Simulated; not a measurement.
# Li2PTeO6, a composed functional: a self-consistent calculation at fixed positions

Program: an electronic-structure code (development build), plane waves with its own PAW datasets. The cell is a known structure type with other elements put in, then strained and with its atoms displaced. It was generated, and needn't be a real material.

## Input

Lengths are in Å, energies in eV and positions fractional. Keys for the starting density, mixing and convergence are left out.

```yaml
crystal:
  lattice:
    - [2.432581, 4.197934, 0.00332]
    - [-2.437711, 4.200896, -0.006895]
    - [0.01148, -2.801584, 4.669148]
  atoms:
    - { symbol: Li, position: [0.297974, 0.318205, 0.916712] }
    - { symbol: Li, position: [0.029323, 0.008468, 0.089417] }
    - { symbol: P, position: [0.519486, 0.490315, 0.507403] }
    - { symbol: Te, position: [0.809988, 0.83789, 0.476107] }
    - { symbol: O, position: [0.860042, 0.623184, 0.725922] }
    - { symbol: O, position: [0.241989, 0.865769, 0.72688] }
    - { symbol: O, position: [0.616259, 0.228615, 0.727462] }
    - { symbol: O, position: [0.096059, 0.459205, 0.277176] }
    - { symbol: O, position: [0.707542, 0.098817, 0.260211] }
    - { symbol: O, position: [0.457004, 0.715446, 0.269172] }
kpoints:
  mp_grid: { grid: [5, 5, 4], shift: [0.5, 0.0, 0.0] }
magnetization:
  spin_polarized: false
scf:
  occupations: { method: fermi_dirac, width: 0.0577 }
  lower_state_search: "off"
hamiltonian:
  pseudopotentials: { kind: paw }
  xc: { exchange: pbe, correlation: pbe }
basis:
  ecutwfc: 420
```

## Result

- Free energy: -11547.0425 eV per cell, -1154.7043 eV per atom (its zero depends on the PAW datasets)
- Energy extrapolated to zero smearing: -11547.0191 eV per cell
- Valence electrons: 63
- k-points at the start of the run: 51
- Spin: not polarised

Electrons near each atom are the smooth valence density's integral over a sphere (radii in Å: Li 1.40, P 1.39, Te 1.40, O 0.95). The spheres may overlap, only waves up to 11 Å⁻¹ are summed, and the values aren't ionic charges.

| Atom | Electrons |
|---|---|
| Li 1 | 3.29 |
| Li 2 | 3.45 |
| P 3 | 6.36 |
| Te 4 | 16.04 |
| O 5 | 5.84 |
| O 6 | 5.76 |
| O 7 | 5.85 |
| O 8 | 5.82 |
| O 9 | 5.88 |
| O 10 | 5.89 |

Long-wave Fourier components of the smooth valence density, as its integral over the cell times exp(-iG·r), in electrons:

| h k l | d, Å | Re | Im |
|---|---|---|---|
| 0 0 1 | 4.668 | -15.2 | -1.74 |
| 1 0 0 | 4.036 | 0.76 | 11.1 |
| 0 1 0 | 4.032 | 3.14 | 10.4 |
| 1 1 -1 | 4.023 | 2.79 | -9.61 |
| 0 1 -1 | 3.618 | -2.31 | -10.7 |
| 1 0 -1 | 3.603 | -1.30 | -11.5 |
| 1 1 0 | 3.600 | -2.57 | 11.5 |
| 1 0 1 | 2.696 | -0.26 | -9.78 |
| 1 1 -2 | 2.690 | -1.16 | 9.96 |
| 0 1 1 | 2.688 | -1.20 | -9.02 |
| 1 -1 0 | 2.435 | 0.62 | 1.35 |
| 1 2 -1 | 2.428 | 1.33 | -0.26 |
| 2 1 -1 | 2.426 | 0.52 | 0.55 |
| 0 1 -2 | 2.337 | 4.44 | 4.97 |

This state isn't known to be the ground state.
